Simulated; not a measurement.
# Ti6Si2, r2SCAN: a self-consistent calculation at fixed positions

Program: an electronic-structure code (development build), plane waves with its own PAW datasets. The cell is a known structure type with other elements put in, at an estimated volume. It was generated, and needn't be a real material.

## Input

Lengths are in Å, energies in eV and positions fractional. Keys for the starting density, mixing and convergence are left out.

```yaml
crystal:
  lattice:
    - [5.007969, 0.0, 0.0]
    - [0.0, 5.007969, 0.0]
    - [0.0, 0.0, 5.007969]
  atoms:
    - { symbol: Ti, position: [0.25, 0.0, 0.5] }
    - { symbol: Ti, position: [0.5, 0.75, 0.0] }
    - { symbol: Ti, position: [0.75, 0.0, 0.5] }
    - { symbol: Ti, position: [0.5, 0.25, 0.0] }
    - { symbol: Ti, position: [0.0, 0.5, 0.75] }
    - { symbol: Ti, position: [0.0, 0.5, 0.25] }
    - { symbol: Si, position: [0.0, 0.0, 0.0] }
    - { symbol: Si, position: [0.5, 0.5, 0.5] }
kpoints:
  mp_grid: { grid: [4, 4, 4], shift: [0.0, 0.0, 0.0] }
magnetization:
  spin_polarized: false
scf:
  occupations: { method: fermi_dirac, width: 0.0101 }
  lower_state_search: "off"
hamiltonian:
  pseudopotentials: { kind: paw }
  xc: r2scan
basis:
  ecutwfc: 500
```

## Result

- Free energy: -16307.9920 eV per cell, -2038.4990 eV per atom (its zero depends on the PAW datasets)
- Energy extrapolated to zero smearing: -16307.9875 eV per cell
- Valence electrons: 80
- k-points at the start of the run: 10
- Spin: not polarised

Electrons near each atom are the smooth valence density's integral over a sphere (radii in Å: Ti 1.40, Si 1.40). The spheres may overlap, only waves up to 11 Å⁻¹ are summed, and the values aren't ionic charges.

| Atom | Electrons |
|---|---|
| Ti 1 | 11.07 |
| Ti 2 | 11.07 |
| Ti 3 | 11.07 |
| Ti 4 | 11.07 |
| Ti 5 | 11.07 |
| Ti 6 | 11.07 |
| Si 7 | 3.53 |
| Si 8 | 3.53 |

Long-wave Fourier components of the smooth valence density, as the integral over the cell of the density times exp(-iG·r), in electrons:

| h k l | d, Å | Re | Im |
|---|---|---|---|
| 0 1 1 | 3.541 | -13.3 | 0.00 |
| 0 1 -1 | 3.541 | -13.3 | 0.00 |
| 1 0 1 | 3.541 | -13.3 | 0.00 |
| 1 0 -1 | 3.541 | -13.3 | 0.00 |
| 1 1 0 | 3.541 | -13.3 | 0.00 |
| 1 -1 0 | 3.541 | -13.3 | 0.00 |
| 0 0 2 | 2.504 | 13.7 | 0.00 |
| 0 2 0 | 2.504 | 13.7 | 0.00 |
| 2 0 0 | 2.504 | 13.7 | 0.00 |
| 0 1 2 | 2.240 | 21.9 | 0.00 |
| 0 1 -2 | 2.240 | 21.9 | 0.00 |
| 0 2 1 | 2.240 | -21.9 | 0.00 |
| 0 2 -1 | 2.240 | -21.9 | 0.00 |
| 1 0 2 | 2.240 | -21.9 | 0.00 |

This state isn't known to be the ground state.
